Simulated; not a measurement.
# O8Pb2Se2, r2SCAN: a self-consistent calculation at fixed positions

Program: an electronic-structure code (development build), plane waves with its own PAW datasets. The cell is a known structure type with other elements put in, then strained and with its atoms displaced. It was generated, and needn't be a real material.

## Input

Lengths are in Å, energies in eV and positions fractional. Keys for the starting density, mixing and convergence are left out.

```yaml
crystal:
  lattice:
    - [6.790448, -0.006372, 0.023297]
    - [-0.004668, 5.09432, -0.0006]
    - [0.017268, -0.000607, 5.243078]
  atoms:
    - { symbol: O, position: [0.002228, 0.656131, 0.405942] }
    - { symbol: O, position: [0.503881, 0.329326, 0.919655] }
    - { symbol: Pb, position: [0.001628, 0.851061, 0.000808] }
    - { symbol: Pb, position: [0.488674, 0.148667, 0.496541] }
    - { symbol: O, position: [0.005692, 0.283013, 0.789782] }
    - { symbol: O, position: [0.49613, 0.705601, 0.29451] }
    - { symbol: Se, position: [0.00119, 0.346547, 0.488797] }
    - { symbol: Se, position: [0.499971, 0.657268, 0.985744] }
    - { symbol: O, position: [0.68967, 0.809353, 0.834147] }
    - { symbol: O, position: [0.809256, 0.190435, 0.334706] }
    - { symbol: O, position: [0.303508, 0.819633, 0.832484] }
    - { symbol: O, position: [0.189138, 0.177771, 0.325836] }
kpoints:
  mp_grid: { grid: [3, 4, 4], shift: [0.0, 0.0, 0.0] }
magnetization:
  spin_polarized: false
scf:
  occupations: { method: tetrahedron }
  lower_state_search: "off"
hamiltonian:
  pseudopotentials: { kind: paw }
  xc: r2scan
basis:
  ecutwfc: 500
```

## Result

- Free energy: -39336.3244 eV per cell, -3278.0270 eV per atom (its zero depends on the PAW datasets)
- Valence electrons: 108
- k-points at the start of the run: 26
- Spin: not polarised

Electrons near each atom are the smooth valence density's integral over a sphere (radii in Å: O 0.95, Pb 1.40, Se 1.40). The spheres may overlap, only waves up to 11 Å⁻¹ are summed, and the values aren't ionic charges.

| Atom | Electrons |
|---|---|
| O 1 | 5.80 |
| O 2 | 5.70 |
| Pb 3 | 11.91 |
| Pb 4 | 11.89 |
| O 5 | 5.82 |
| O 6 | 5.78 |
| Se 7 | 17.77 |
| Se 8 | 17.47 |
| O 9 | 5.76 |
| O 10 | 5.73 |
| O 11 | 5.71 |
| O 12 | 5.73 |

Long-wave Fourier components of the smooth valence density, as its integral over the cell times exp(-iG·r), in electrons:

| h k l | d, Å | Re | Im |
|---|---|---|---|
| 1 0 0 | 6.790 | 0.23 | -1.40 |
| 0 0 1 | 5.243 | 0.25 | -0.52 |
| 0 1 0 | 5.094 | -1.70 | -0.17 |
| 1 0 1 | 4.163 | -15.3 | -3.18 |
| 1 0 -1 | 4.136 | -15.1 | 4.34 |
| 1 -1 0 | 4.079 | 0.14 | 12.0 |
| 1 1 0 | 4.071 | -0.46 | -14.0 |
| 0 1 -1 | 3.654 | 4.43 | 32.2 |
| 0 1 1 | 3.653 | -3.29 | 33.0 |
| 2 0 0 | 3.395 | 43.8 | -0.01 |
| 1 -1 1 | 3.226 | 23.2 | -0.96 |
| 1 1 1 | 3.222 | 24.5 | -0.74 |
| 1 -1 -1 | 3.213 | 24.1 | 0.40 |
| 1 1 -1 | 3.210 | 23.6 | 1.71 |

This state isn't known to be the ground state.
